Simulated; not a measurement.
# SiF2, r2SCAN: a self-consistent calculation at fixed positions

Program: an electronic-structure code (development build), plane waves with its own PAW datasets. The system is an isolated atom, molecule or cluster in a periodic box.

## Input

Lengths are in Å, energies in eV and positions fractional. Keys for the starting density, mixing and convergence are left out.

```yaml
crystal:
  lattice:
    - [10.747623, 0.0, 0.0]
    - [0.0, 12.251166, 0.0]
    - [0.0, 0.0, 11.607025]
  atoms:
    - { symbol: Si, position: [0.500847222, 0.499349007, 0.498876333], spin: 2.0 }
    - { symbol: F, position: [0.469140329, 0.396981104, 0.582755287] }
    - { symbol: F, position: [0.530859671, 0.603018896, 0.417244713] }
kpoints:
  mp_grid: { grid: [1, 1, 1], shift: [0.0, 0.0, 0.0] }
magnetization:
  spin_polarized: true
scf:
  occupations: { method: cold, width: 0.0803 }
hamiltonian:
  pseudopotentials: { kind: paw }
  xc: r2scan
basis:
  ecutwfc: 500
```

## Result

- Free energy: -2257.3426 eV per cell, -752.4475 eV per atom (its zero depends on the PAW datasets)
- Energy extrapolated to zero smearing: -2257.3426 eV per cell
- Valence electrons: 18
- k-points at the start of the run: 1
- Spin: collinear, with every site's spin moment under 0.01 μB

Electrons near each atom are the smooth valence density's integral over a sphere (radii in Å: Si 1.40, F 0.96). The spheres may overlap, only waves up to 11 Å⁻¹ are summed, and the values aren't ionic charges.

| Atom | Electrons |
|---|---|
| Si 1 | 5.03 |
| F 2 | 6.77 |
| F 3 | 6.77 |

Long-wave Fourier components of the smooth valence density, as its integral over the cell times exp(-iG·r), in electrons:

| h k l | d, Å | Re | Im |
|---|---|---|---|
| 0 1 0 | 12.251 | -14.6 | -0.02 |
| 0 0 1 | 11.607 | -15.5 | -0.03 |
| 1 0 0 | 10.748 | -17.0 | 0.02 |
| 0 1 1 | 8.426 | 16.8 | 0.04 |
| 0 1 -1 | 8.426 | 8.41 | -0.01 |
| 1 1 0 | 8.079 | 12.2 | 0.00 |
| 1 -1 0 | 8.079 | 15.4 | -0.04 |
| 1 0 1 | 7.886 | 16.0 | 0.00 |
| 1 0 -1 | 7.886 | 13.4 | -0.04 |
| 1 1 1 | 6.631 | -15.6 | -0.02 |
| 1 1 -1 | 6.631 | -5.48 | 0.02 |
| 1 -1 1 | 6.631 | -10.3 | 0.01 |
| 1 -1 -1 | 6.631 | -16.3 | 0.05 |
| 0 2 0 | 6.126 | 6.21 | 0.03 |

This state isn't known to be the ground state.
